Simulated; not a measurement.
# IrCe2In7, PBE: a self-consistent calculation at fixed positions

Program: an electronic-structure code (development build), plane waves with its own PAW datasets. The cell is a crystal's, with a point defect. It was generated, and needn't be a real material.

## Input

Lengths are in Å, energies in eV and positions fractional. Keys for the starting density, mixing and convergence are left out.

```yaml
crystal:
  lattice:
    - [4.78453, -0.002452, 0.005941]
    - [-0.002452, 4.761742, -0.013551]
    - [0.01559, -0.03556, 12.532339]
  atoms:
    - { symbol: Ir, position: [0.002084, 0.000853, 0.000986] }
    - { symbol: Ce, position: [0.015825, 0.021426, 0.30619] }
    - { symbol: Ce, position: [0.01117, 0.015702, 0.697202] }
    - { symbol: In, position: [0.994122, 0.49533, 0.496893] }
    - { symbol: In, position: [0.475329, 0.992305, 0.117061] }
    - { symbol: In, position: [0.993607, 0.510243, 0.124389] }
    - { symbol: In, position: [0.482989, 0.010631, 0.881367] }
    - { symbol: In, position: [0.995995, 0.483383, 0.881488] }
    - { symbol: In, position: [0.515047, 0.526332, 0.304727] }
    - { symbol: In, position: [0.500544, 0.505223, 0.687609] }
kpoints:
  mp_grid: { grid: [4, 4, 2], shift: [0.5, 0.5, 0.5] }
magnetization:
  spin_polarized: false
scf:
  occupations: { method: fermi_dirac }
  lower_state_search: "off"
hamiltonian:
  pseudopotentials: { kind: paw }
  xc: pbe
basis:
  ecutwfc: 420
```

## Result

- Free energy: -64274.2235 eV per cell, -6427.4223 eV per atom (its zero depends on the PAW datasets)
- Energy extrapolated to zero smearing: -64273.9263 eV per cell
- Valence electrons: 132
- k-points at the start of the run: 16
- Spin: not polarised

Electrons near each atom are the smooth valence density's integral over a sphere (radii in Å: Ir 1.40, Ce 1.40, In 1.40). The spheres may overlap, only waves up to 11 Å⁻¹ are summed, and the values aren't ionic charges.

| Atom | Electrons |
|---|---|
| Ir 1 | 15.90 |
| Ce 2 | 9.29 |
| Ce 3 | 9.29 |
| In 4 | 11.38 |
| In 5 | 11.50 |
| In 6 | 11.48 |
| In 7 | 11.49 |
| In 8 | 11.48 |
| In 9 | 11.43 |
| In 10 | 11.42 |

Long-wave Fourier components of the smooth valence density, as its integral over the cell times exp(-iG·r), in electrons:

| h k l | d, Å | Re | Im |
|---|---|---|---|
| 0 0 1 | 12.532 | 24.0 | -0.72 |
| 0 0 2 | 6.266 | -1.95 | -0.25 |
| 1 0 0 | 4.785 | 19.5 | -2.14 |
| 0 1 0 | 4.762 | -1.06 | -0.81 |
| 1 0 1 | 4.473 | 5.89 | -2.35 |
| 1 0 -1 | 4.466 | 4.97 | -1.44 |
| 0 1 -1 | 4.460 | 22.8 | -0.89 |
| 0 1 1 | 4.443 | 28.5 | 0.29 |
| 0 0 3 | 4.177 | 8.13 | 0.56 |
| 1 0 2 | 3.807 | 23.2 | 1.14 |
| 0 1 -2 | 3.802 | 5.56 | -1.09 |
| 1 0 -2 | 3.798 | 24.6 | -0.82 |
| 0 1 2 | 3.781 | 9.50 | -0.15 |
| 1 -1 0 | 3.377 | -2.96 | -1.48 |

This state isn't known to be the ground state.
